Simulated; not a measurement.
# Mn4Ge4Tl4, a composed functional: a self-consistent calculation at fixed positions

Program: an electronic-structure code (development build), plane waves with its own PAW datasets. The cell is a known structure type with other elements put in, then strained and with its atoms displaced. It was generated, and needn't be a real material.

## Input

Lengths are in Å, energies in eV and positions fractional. Keys for the starting density, mixing and convergence are left out.

```yaml
crystal:
  lattice:
    - [7.115582, -0.018706, -0.004813]
    - [-0.010908, 4.133168, 0.005675]
    - [-0.005583, 0.011289, 8.244443]
  atoms:
    - { symbol: Mn, position: [0.137391, 0.220866, 0.052401] }
    - { symbol: Mn, position: [0.350717, 0.830629, 0.577966] }
    - { symbol: Mn, position: [0.640346, 0.279954, 0.452537] }
    - { symbol: Mn, position: [0.847062, 0.744105, 0.962627] }
    - { symbol: Ge, position: [0.266519, 0.227752, 0.397319] }
    - { symbol: Ge, position: [0.238058, 0.775572, 0.858695] }
    - { symbol: Ge, position: [0.743626, 0.276493, 0.160125] }
    - { symbol: Ge, position: [0.729978, 0.687109, 0.657161] }
    - { symbol: Tl, position: [0.02017, 0.286935, 0.669505] }
    - { symbol: Tl, position: [0.47995, 0.757187, 0.199412] }
    - { symbol: Tl, position: [0.557482, 0.284056, 0.820169] }
    - { symbol: Tl, position: [0.94007, 0.718696, 0.319133] }
kpoints:
  mp_grid: { grid: [3, 4, 3], shift: [0.0, 0.5, 0.0] }
magnetization:
  spin_polarized: false
scf:
  occupations: { method: fermi_dirac }
  lower_state_search: "off"
hamiltonian:
  pseudopotentials: { kind: paw }
  xc: { exchange: r2scan, correlation: pbe }
basis:
  ecutwfc: 500
```

## Result

- Free energy: -78637.3316 eV per cell, -6553.1110 eV per atom (its zero depends on the PAW datasets)
- Energy extrapolated to zero smearing: -78637.0231 eV per cell
- Valence electrons: 168
- k-points at the start of the run: 18
- Spin: not polarised

Electrons near each atom are the smooth valence density's integral over a sphere (radii in Å: Mn 1.40, Ge 1.40, Tl 1.40). The spheres may overlap, only waves up to 11 Å⁻¹ are summed, and the values aren't ionic charges.

| Atom | Electrons |
|---|---|
| Mn 1 | 14.01 |
| Mn 2 | 14.35 |
| Mn 3 | 14.32 |
| Mn 4 | 14.14 |
| Ge 5 | 12.98 |
| Ge 6 | 12.92 |
| Ge 7 | 13.06 |
| Ge 8 | 13.13 |
| Tl 9 | 11.32 |
| Tl 10 | 11.29 |
| Tl 11 | 11.38 |
| Tl 12 | 11.32 |

Long-wave Fourier components of the smooth valence density, as its integral over the cell times exp(-iG·r), in electrons:

| h k l | d, Å | Re | Im |
|---|---|---|---|
| 0 0 1 | 8.244 | -3.25 | 2.47 |
| 1 0 0 | 7.115 | -2.65 | 5.67 |
| 1 0 -1 | 5.390 | 11.5 | 3.13 |
| 1 0 1 | 5.383 | 20.8 | 2.42 |
| 0 1 0 | 4.133 | -2.75 | -1.58 |
| 0 0 2 | 4.122 | 5.29 | -3.01 |
| 0 1 1 | 3.699 | -15.6 | 5.00 |
| 0 1 -1 | 3.691 | 17.4 | 7.31 |
| 1 -1 0 | 3.582 | -1.83 | -18.7 |
| 1 0 -2 | 3.569 | -7.20 | -7.29 |
| 1 1 0 | 3.566 | -2.83 | -17.6 |
| 1 0 2 | 3.565 | 15.9 | -8.98 |
| 2 0 0 | 3.558 | -25.1 | -3.55 |
| 1 -1 -1 | 3.289 | 6.33 | 7.92 |

This state isn't known to be the ground state.
